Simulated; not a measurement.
# CuZr2Sb3, PBE: a self-consistent calculation at fixed positions

Program: an electronic-structure code (development build), plane waves with its own PAW datasets. The cell is strained, with displaced atoms. It was generated, and needn't be a real material.

## Input

Lengths are in Å, energies in eV and positions fractional. Keys for the starting density, mixing and convergence are left out.

```yaml
crystal:
  lattice:
    - [4.026152, -0.057547, -0.073712]
    - [-0.057547, 3.850156, 0.008251]
    - [-0.162695, 0.018211, 8.474518]
  atoms:
    - { symbol: Cu, position: [0.994498, 0.955586, 0.011806] }
    - { symbol: Zr, position: [0.964885, 0.435463, 0.742784] }
    - { symbol: Zr, position: [0.5247, 0.006929, 0.254624] }
    - { symbol: Sb, position: [0.539575, 0.485241, 0.998964] }
    - { symbol: Sb, position: [0.004907, 0.471734, 0.37786] }
    - { symbol: Sb, position: [0.541529, 0.984982, 0.599857] }
kpoints:
  mp_grid: { grid: [5, 5, 2], shift: [0.0, 0.0, 0.0] }
magnetization:
  spin_polarized: false
scf:
  occupations: { method: fermi_dirac }
  lower_state_search: "off"
hamiltonian:
  pseudopotentials: { kind: paw }
  xc: pbe
basis:
  ecutwfc: 420
```

## Result

- Free energy: -34448.2091 eV per cell, -5741.3682 eV per atom (its zero depends on the PAW datasets)
- Energy extrapolated to zero smearing: -34448.1432 eV per cell
- Valence electrons: 88
- k-points at the start of the run: 26
- Spin: not polarised

Electrons near each atom are the smooth valence density's integral over a sphere (radii in Å: Cu 1.40, Zr 1.40, Sb 1.40). The spheres may overlap, only waves up to 11 Å⁻¹ are summed, and the values aren't ionic charges.

| Atom | Electrons |
|---|---|
| Cu 1 | 18.54 |
| Zr 2 | 10.05 |
| Zr 3 | 10.10 |
| Sb 4 | 13.31 |
| Sb 5 | 13.24 |
| Sb 6 | 13.26 |

Long-wave Fourier components of the smooth valence density, as its integral over the cell times exp(-iG·r), in electrons:

| h k l | d, Å | Re | Im |
|---|---|---|---|
| 0 0 1 | 8.470 | 10.1 | -2.77 |
| 0 0 2 | 4.235 | 15.1 | -2.01 |
| 1 0 0 | 4.023 | 5.82 | 8.71 |
| 0 1 0 | 3.849 | 5.53 | -0.78 |
| 1 0 -1 | 3.688 | 8.49 | 1.08 |
| 1 0 1 | 3.582 | 4.05 | 0.90 |
| 0 1 1 | 3.509 | 4.96 | 2.20 |
| 0 1 -1 | 3.499 | 3.05 | 5.75 |
| 1 0 -2 | 2.973 | 0.99 | -12.6 |
| 1 0 2 | 2.864 | 6.15 | 14.5 |
| 0 1 2 | 2.853 | 9.55 | -12.0 |
| 0 1 -2 | 2.843 | 4.28 | 23.4 |
| 0 0 3 | 2.823 | 31.7 | -1.17 |
| 1 -1 0 | 2.822 | -5.30 | 0.01 |

This state isn't known to be the ground state.
